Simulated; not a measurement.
# Se4Nb2In2, PBE: a self-consistent calculation at fixed positions

Program: an electronic-structure code (development build), plane waves with its own PAW datasets. The cell is a known structure type with other elements put in, then strained and with its atoms displaced. It was generated, and needn't be a real material.

## Input

Lengths are in Å, energies in eV and positions fractional. Keys for the starting density, mixing and convergence are left out.

```yaml
crystal:
  lattice:
    - [1.768406, 3.006832, 0.032704]
    - [-1.840574, 3.048498, -0.00961]
    - [0.187053, 0.058939, 15.739484]
  atoms:
    - { symbol: Se, position: [0.304464, 0.443324, 0.131745] }
    - { symbol: Se, position: [0.544047, 0.739613, 0.619598] }
    - { symbol: Se, position: [0.374614, 0.321272, 0.355443] }
    - { symbol: Se, position: [0.551598, 0.721848, 0.86478] }
    - { symbol: Nb, position: [0.118063, 0.903581, 0.241283] }
    - { symbol: Nb, position: [0.053086, 0.990369, 0.733982] }
    - { symbol: In, position: [0.013027, 0.979787, 0.998112] }
    - { symbol: In, position: [0.04669, 0.024683, 0.489022] }
kpoints:
  mp_grid: { grid: [6, 6, 2], shift: [0.0, 0.5, 0.0] }
magnetization:
  spin_polarized: false
scf:
  occupations: { method: fermi_dirac }
  lower_state_search: "off"
hamiltonian:
  pseudopotentials: { kind: paw }
  xc: pbe
basis:
  ecutwfc: 420
```

## Result

- Free energy: -42177.6691 eV per cell, -5272.2086 eV per atom (its zero depends on the PAW datasets)
- Energy extrapolated to zero smearing: -42177.6335 eV per cell
- Valence electrons: 116
- k-points at the start of the run: 36
- Spin: not polarised

Electrons near each atom are the smooth valence density's integral over a sphere (radii in Å: Se 1.40, Nb 1.40, In 1.40). The spheres may overlap, only waves up to 11 Å⁻¹ are summed, and the values aren't ionic charges.

| Atom | Electrons |
|---|---|
| Se 1 | 15.35 |
| Se 2 | 15.27 |
| Se 3 | 15.13 |
| Se 4 | 15.05 |
| Nb 5 | 11.41 |
| Nb 6 | 11.23 |
| In 7 | 11.47 |
| In 8 | 11.46 |

Long-wave Fourier components of the smooth valence density, as the integral over the cell of the density times exp(-iG·r), in electrons:

| h k l | d, Å | Re | Im |
|---|---|---|---|
| 0 0 1 | 15.736 | -0.69 | -2.20 |
| 0 0 2 | 7.868 | -5.38 | -2.15 |
| 0 0 3 | 5.245 | 0.54 | 2.98 |
| 0 0 4 | 3.934 | -13.8 | -0.52 |
| 0 0 5 | 3.147 | -1.15 | 1.13 |
| 0 1 0 | 3.132 | 10.2 | 12.5 |
| 0 1 -1 | 3.081 | 17.7 | -5.30 |
| 1 0 0 | 3.067 | -6.04 | -21.6 |
| 0 1 1 | 3.062 | -28.0 | 15.2 |
| 1 1 0 | 3.027 | 20.0 | -5.91 |
| 1 0 1 | 3.024 | -17.7 | -5.87 |
| 1 0 -1 | 2.997 | 23.7 | 4.77 |
| 1 1 1 | 2.977 | 35.1 | 5.02 |
| 1 1 -1 | 2.968 | -28.7 | 5.83 |

This state isn't known to be the ground state.
